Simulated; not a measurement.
# Li4Hg3Cd, PBE with spin-orbit coupling: a self-consistent calculation at fixed positions

Program: an electronic-structure code (development build), plane waves with its own PAW datasets. The cell is a crystal's, with a point defect. It was generated, and needn't be a real material.

## Input

Lengths are in Å, energies in eV and positions fractional. Keys for the starting density, mixing and convergence are left out.

```yaml
crystal:
  lattice:
    - [6.56997, 0.019085, 0.00817]
    - [0.019085, 6.519131, -0.038991]
    - [0.004085, -0.019495, 3.233649]
  atoms:
    - { symbol: Li, position: [0.253437, 0.251983, 0.477239] }
    - { symbol: Li, position: [0.248632, 0.72773, 0.458181] }
    - { symbol: Li, position: [0.745379, 0.26591, 0.506314] }
    - { symbol: Li, position: [0.725866, 0.771161, 0.487612] }
    - { symbol: Hg, position: [0.027698, 0.999528, 0.967405] }
    - { symbol: Hg, position: [0.002136, 0.50487, 0.970103] }
    - { symbol: Cd, position: [0.530056, 0.002796, 0.942079] }
    - { symbol: Hg, position: [0.503841, 0.493335, 0.066008] }
kpoints:
  mp_grid: { grid: [3, 3, 6], shift: [0.0, 0.0, 0.0] }
magnetization:
  noncollinear: true
  spin_orbit: true
scf:
  occupations: { method: cold, width: 0.0111 }
hamiltonian:
  pseudopotentials: { kind: paw_fr }
  xc: pbe
basis:
  ecutwfc: 420
```

## Result

- Free energy: -50640.4363 eV per cell, -6330.0545 eV per atom (its zero depends on the PAW datasets)
- Energy extrapolated to zero smearing: -50640.4363 eV per cell
- Valence electrons: 92
- k-points at the start of the run: 28
- Spin: spinor wavefunctions, with every site's spin moment under 0.01 μB

Electrons near each atom are the smooth valence density's integral over a sphere (radii in Å: Li 1.40, Hg 1.40, Cd 1.40). The spheres may overlap, only waves up to 11 Å⁻¹ are summed, and the values aren't ionic charges.

| Atom | Electrons |
|---|---|
| Li 1 | 2.84 |
| Li 2 | 2.86 |
| Li 3 | 2.86 |
| Li 4 | 2.88 |
| Hg 5 | 18.60 |
| Hg 6 | 18.62 |
| Cd 7 | 18.79 |
| Hg 8 | 18.65 |

Long-wave Fourier components of the smooth valence density, as its integral over the cell times exp(-iG·r), in electrons:

| h k l | d, Å | Re | Im |
|---|---|---|---|
| 1 0 0 | 6.570 | -0.70 | 0.47 |
| 0 1 0 | 6.519 | -0.04 | -0.50 |
| 1 1 0 | 4.641 | -0.36 | 1.87 |
| 1 -1 0 | 4.614 | -0.57 | -0.70 |
| 2 0 0 | 3.285 | 44.9 | -11.5 |
| 0 2 0 | 3.259 | 46.5 | 0.30 |
| 0 0 1 | 3.233 | 43.6 | 3.98 |
| 2 1 0 | 2.940 | 0.05 | -8.45 |
| 2 -1 0 | 2.927 | -0.87 | -8.00 |
| 1 2 0 | 2.927 | -1.80 | -0.80 |
| 1 -2 0 | 2.913 | 0.68 | 1.88 |
| 0 1 -1 | 2.911 | 1.12 | -10.1 |
| 1 0 1 | 2.904 | -0.13 | 5.34 |
| 1 0 -1 | 2.898 | 1.82 | -4.73 |

This state isn't known to be the ground state.
